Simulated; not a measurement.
# Ga4CaBaO8, a composed functional: a self-consistent calculation at fixed positions

Program: an electronic-structure code (development build), plane waves with its own PAW datasets. The cell is a slab in vacuum. It was generated, and needn't be a real material.

## Input

Lengths are in Å, energies in eV and positions fractional. Keys for the starting density, mixing and convergence are left out.

```yaml
crystal:
  lattice:
    - [9.584054, 0.0, 0.0]
    - [-2.10634, 6.175546, 0.0]
    - [0.0, 0.0, 13.603324]
  atoms:
    - { symbol: Ga, position: [0.860402, 0.054306, 0.185773] }
    - { symbol: Ga, position: [0.675804, 0.595797, 0.131258] }
    - { symbol: Ga, position: [0.217862, 0.782458, 0.049995] }
    - { symbol: Ga, position: [0.928733, 0.403956, 0.033556] }
    - { symbol: Ca, position: [0.566318, 0.081132, 0.039425] }
    - { symbol: Ba, position: [0.28, 0.337101, 0.171963] }
    - { symbol: O, position: [0.714073, 0.887384, 0.107653] }
    - { symbol: O, position: [0.538927, 0.427296, 0.043274] }
    - { symbol: O, position: [0.47235, 0.072415, 0.211021] }
    - { symbol: O, position: [0.18815, 0.714558, 0.184104] }
    - { symbol: O, position: [0.854177, 0.557796, 0.107146] }
    - { symbol: O, position: [0.389987, 0.718155, 0.034069] }
    - { symbol: O, position: [0.009549, 0.236667, 0.114512] }
    - { symbol: O, position: [0.2356, 0.052767, 0.033299] }
kpoints:
  mp_grid: { grid: [2, 3, 1], shift: [0.5, 0.0, 0.0] }
magnetization:
  spin_polarized: false
scf:
  occupations: { method: fermi_dirac, width: 0.0153 }
  lower_state_search: "off"
hamiltonian:
  pseudopotentials: { kind: paw }
  xc:
    exchange: { pbe: { weight: 1.0, kappa: 0.612, mu: 0.2614 } }
    correlation: lda
basis:
  ecutwfc: 420
```

## Result

- Free energy: -27832.2125 eV per cell, -1988.0152 eV per atom (its zero depends on the PAW datasets)
- Energy extrapolated to zero smearing: -27832.1989 eV per cell
- Valence electrons: 120
- k-points at the start of the run: 3
- Spin: not polarised

Electrons near each atom are the smooth valence density's integral over a sphere (radii in Å: Ga 1.40, Ca 1.40, Ba 1.40, O 0.95). The spheres may overlap, only waves up to 11 Å⁻¹ are summed, and the values aren't ionic charges.

| Atom | Electrons |
|---|---|
| Ga 1 | 12.51 |
| Ga 2 | 12.78 |
| Ga 3 | 13.11 |
| Ga 4 | 12.66 |
| Ca 5 | 8.41 |
| Ba 6 | 7.33 |
| O 7 | 5.72 |
| O 8 | 5.55 |
| O 9 | 5.31 |
| O 10 | 5.45 |
| O 11 | 5.74 |
| O 12 | 5.54 |
| O 13 | 5.69 |
| O 14 | 5.62 |

Long-wave Fourier components of the smooth valence density, as the integral over the cell of the density times exp(-iG·r), in electrons:

| h k l | d, Å | Re | Im |
|---|---|---|---|
| 0 0 1 | 13.603 | 86.7 | -64.7 |
| 1 0 0 | 9.071 | 0.65 | 3.91 |
| 1 0 1 | 7.547 | 6.23 | -0.42 |
| 1 0 -1 | 7.547 | -6.27 | 3.63 |
| 0 0 2 | 6.802 | 24.3 | -74.1 |
| 0 1 0 | 6.176 | 0.18 | 1.62 |
| 1 -1 0 | 6.103 | -13.7 | 1.16 |
| 0 1 1 | 5.623 | -4.79 | 0.10 |
| 0 1 -1 | 5.623 | -4.34 | 7.04 |
| 1 -1 1 | 5.568 | -9.98 | -3.90 |
| 1 -1 -1 | 5.568 | -19.8 | -1.40 |
| 1 0 2 | 5.442 | 6.97 | -8.68 |
| 1 0 -2 | 5.442 | -12.4 | -2.11 |
| 0 1 2 | 4.572 | -5.32 | 8.01 |

This state isn't known to be the ground state.
